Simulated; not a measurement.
# Er2Ru4, PBE: a self-consistent calculation at fixed positions

Program: an electronic-structure code (development build), plane waves with its own PAW datasets. The cell is a known structure type with other elements put in, then strained and with its atoms displaced. It was generated, and needn't be a real material.

## Input

Lengths are in Å, energies in eV and positions fractional. Keys for the starting density, mixing and convergence are left out.

```yaml
crystal:
  lattice:
    - [-0.032401, 3.823215, 3.870964]
    - [3.884143, -0.027024, 3.865587]
    - [3.922869, 3.856563, -0.065749]
  atoms:
    - { symbol: Er, position: [0.991, 0.000833, 0.002612], spin: 3.0 }
    - { symbol: Er, position: [0.249681, 0.247872, 0.238262], spin: 3.0 }
    - { symbol: Ru, position: [0.636606, 0.625207, 0.616721], spin: 2.0 }
    - { symbol: Ru, position: [0.113783, 0.625007, 0.618953], spin: 2.0 }
    - { symbol: Ru, position: [0.648275, 0.615701, 0.11187], spin: 2.0 }
    - { symbol: Ru, position: [0.61497, 0.144633, 0.627626], spin: 2.0 }
kpoints:
  mp_grid: { grid: [4, 4, 4], shift: [0.0, 0.5, 0.0] }
magnetization:
  spin_polarized: true
scf:
  occupations: { method: fermi_dirac }
hamiltonian:
  pseudopotentials: { kind: paw }
  xc: pbe
basis:
  ecutwfc: 420
```

## Result

- Free energy: -47689.9512 eV per cell, -7948.3252 eV per atom (its zero depends on the PAW datasets)
- Energy extrapolated to zero smearing: -47689.7430 eV per cell
- Valence electrons: 108
- k-points at the start of the run: 32
- Spin: collinear
- Total spin moment of the cell: about 5.6 μB

Electrons near each atom are the smooth valence density's integral over a sphere (radii in Å: Er 1.40, Ru 1.40). The spheres may overlap, only waves up to 11 Å⁻¹ are summed, and the values aren't ionic charges. The spin moments are the program's own, from other spheres that don't overlap.

| Atom | Electrons | Spin moment, μB |
|---|---|---|
| Er 1 | 19.91 | 2.66 |
| Er 2 | 19.91 | 2.66 |
| Ru 3 | 15.04 | 0.07 |
| Ru 4 | 15.04 | 0.07 |
| Ru 5 | 15.03 | 0.08 |
| Ru 6 | 15.03 | 0.08 |

Long-wave Fourier components of the smooth valence density, as its integral over the cell times exp(-iG·r), in electrons:

| h k l | d, Å | Re | Im |
|---|---|---|---|
| 0 0 1 | 4.546 | 1.27 | -0.04 |
| 1 0 0 | 4.494 | 2.04 | 3.03 |
| 0 1 0 | 4.487 | -1.52 | -1.56 |
| 1 1 1 | 4.445 | -1.18 | 0.10 |
| 0 1 1 | 3.919 | 1.09 | -2.01 |
| 1 1 0 | 3.900 | -2.05 | 0.63 |
| 1 0 1 | 3.853 | -0.19 | -0.66 |
| 1 0 -1 | 2.790 | 27.4 | 1.36 |
| 0 1 -1 | 2.763 | 27.2 | -0.28 |
| 1 1 2 | 2.750 | 26.8 | 1.97 |
| 1 -1 0 | 2.746 | 27.0 | -4.04 |
| 1 2 1 | 2.740 | 27.1 | 5.20 |
| 2 1 1 | 2.720 | 26.8 | 0.29 |
| 0 1 2 | 2.375 | 17.7 | 24.8 |

This state isn't known to be the ground state. An open f shell has many self-consistent states, and a run often ends in a higher one.
